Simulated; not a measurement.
# Al3F9, a composed functional: a self-consistent calculation at fixed positions

Program: an electronic-structure code (development build), plane waves with its own PAW datasets. The cell matches entry 1010414 of the Crystallography Open Database, at 1.044 times its volume per atom.

## Input

Lengths are in Å, energies in eV and positions fractional. Keys for the starting density, mixing and convergence are left out.

```yaml
crystal:
  lattice:
    - [5.00132333, 0.0, 0.0]
    - [-2.50066167, 4.33127789, 0.0]
    - [0.0, 0.0, 6.34042005]
  atoms:
    - { symbol: Al, position: [0.0, 0.0, 0.0] }
    - { symbol: Al, position: [0.3333, 0.6667, 0.667] }
    - { symbol: Al, position: [0.6667, 0.3333, 0.333] }
    - { symbol: F, position: [0.667, 0.667, 0.5] }
    - { symbol: F, position: [0.333, 0.0, 0.5] }
    - { symbol: F, position: [0.0, 0.333, 0.5] }
    - { symbol: F, position: [0.167, 0.833, 0.167] }
    - { symbol: F, position: [0.167, 0.334, 0.167] }
    - { symbol: F, position: [0.666, 0.833, 0.167] }
    - { symbol: F, position: [0.833, 0.167, 0.833] }
    - { symbol: F, position: [0.334, 0.167, 0.833] }
    - { symbol: F, position: [0.833, 0.666, 0.833] }
kpoints:
  mp_grid: { grid: [4, 4, 3], shift: [0.0, 0.0, 0.0] }
magnetization:
  spin_polarized: false
scf:
  occupations: { method: gaussian, width: 0.0181 }
  lower_state_search: "off"
hamiltonian:
  pseudopotentials: { kind: paw }
  xc: { exchange: { b88: 0.19, slater: 0.81 }, correlation: lda }
basis:
  ecutwfc: 420
```

## Result

- Free energy: -8754.4469 eV per cell, -729.5372 eV per atom (its zero depends on the PAW datasets)
- Energy extrapolated to zero smearing: -8754.4469 eV per cell
- Valence electrons: 72
- k-points at the start of the run: 17
- Spin: not polarised

Electrons near each atom are the smooth valence density's integral over a sphere (radii in Å: Al 1.40, F 0.96). The spheres may overlap, only waves up to 11 Å⁻¹ are summed, and the values aren't ionic charges.

| Atom | Electrons |
|---|---|
| Al 1 | 5.09 |
| Al 2 | 1.74 |
| Al 3 | 1.74 |
| F 4 | 6.69 |
| F 5 | 6.69 |
| F 6 | 6.69 |
| F 7 | 6.71 |
| F 8 | 6.71 |
| F 9 | 6.71 |
| F 10 | 6.71 |
| F 11 | 6.71 |
| F 12 | 6.71 |

Long-wave Fourier components of the smooth valence density, as the integral over the cell of the density times exp(-iG·r), in electrons:

| h k l | d, Å | Re | Im |
|---|---|---|---|
| 0 0 1 | 6.340 | 0.26 | 0.00 |
| 0 1 0 | 4.331 | 6.57 | 0.00 |
| 1 0 0 | 4.331 | 6.57 | 0.00 |
| 1 -1 0 | 4.331 | 6.57 | 0.00 |
| 0 1 1 | 3.576 | 12.4 | 0.00 |
| 0 1 -1 | 3.576 | -4.36 | 0.00 |
| 1 0 1 | 3.576 | -4.36 | 0.00 |
| 1 0 -1 | 3.576 | 12.4 | 0.00 |
| 1 -1 1 | 3.576 | 12.4 | 0.00 |
| 1 -1 -1 | 3.576 | -4.36 | 0.00 |
| 0 0 2 | 3.170 | 0.17 | 0.00 |
| 0 1 2 | 2.558 | 5.35 | 0.00 |
| 0 1 -2 | 2.558 | -10.1 | 0.00 |
| 1 0 2 | 2.558 | -10.1 | 0.00 |

This state isn't known to be the ground state.
